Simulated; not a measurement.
# HoSi2Ru2, a composed functional: a self-consistent calculation at fixed positions

Program: an electronic-structure code (development build), plane waves with its own PAW datasets. The cell is a known structure type with other elements put in, at an estimated volume. It was generated, and needn't be a real material.

## Input

Lengths are in Å, energies in eV and positions fractional. Keys for the starting density, mixing and convergence are left out.

```yaml
crystal:
  lattice:
    - [0.0, 4.214749, 0.0]
    - [4.214749, 0.0, 0.0]
    - [2.107374, 2.107374, -4.816943]
  atoms:
    - { symbol: Ho, position: [0.0, 0.0, 0.0] }
    - { symbol: Si, position: [0.375, 0.375, 0.25] }
    - { symbol: Si, position: [0.625, 0.625, 0.75] }
    - { symbol: Ru, position: [0.75, 0.25, 0.5] }
    - { symbol: Ru, position: [0.25, 0.75, 0.5] }
kpoints:
  mp_grid: { grid: [5, 5, 4], shift: [0.0, 0.0, 0.5] }
magnetization:
  spin_polarized: false
scf:
  occupations: { method: fermi_dirac, width: 0.0447 }
  lower_state_search: "off"
hamiltonian:
  pseudopotentials: { kind: paw }
  xc: { exchange: { rpw86: 0.5, slater: 0.5 }, correlation: lyp }
basis:
  ecutwfc: 420
```

## Result

- Free energy: -24064.7783 eV per cell, -4812.9557 eV per atom (its zero depends on the PAW datasets)
- Energy extrapolated to zero smearing: -24064.6423 eV per cell
- Valence electrons: 61
- k-points at the start of the run: 30
- Spin: not polarised

Electrons near each atom are the smooth valence density's integral over a sphere (radii in Å: Ho 1.40, Si 1.40, Ru 1.40). The spheres may overlap, only waves up to 11 Å⁻¹ are summed, and the values aren't ionic charges.

| Atom | Electrons |
|---|---|
| Ho 1 | 18.94 |
| Si 2 | 3.87 |
| Si 3 | 3.87 |
| Ru 4 | 15.34 |
| Ru 5 | 15.34 |

Long-wave Fourier components of the smooth valence density, as its integral over the cell times exp(-iG·r), in electrons:

| h k l | d, Å | Re | Im |
|---|---|---|---|
| 0 0 1 | 4.817 | -8.90 | 0.00 |
| 0 1 0 | 3.861 | 13.0 | 0.00 |
| 0 1 1 | 3.861 | 13.0 | 0.00 |
| 1 0 0 | 3.861 | 13.0 | 0.00 |
| 1 0 1 | 3.861 | 13.0 | 0.00 |
| 1 1 1 | 2.980 | -3.55 | 0.00 |
| 1 -1 0 | 2.980 | -3.55 | 0.00 |
| 0 1 2 | 2.554 | 12.9 | 0.00 |
| 0 1 -1 | 2.554 | 12.9 | 0.00 |
| 1 0 2 | 2.554 | 12.9 | 0.00 |
| 1 0 -1 | 2.554 | 12.9 | 0.00 |
| 1 1 0 | 2.534 | 28.1 | 0.00 |
| 1 1 2 | 2.534 | 28.1 | 0.00 |
| 1 -1 1 | 2.534 | 28.1 | 0.00 |

This state isn't known to be the ground state.
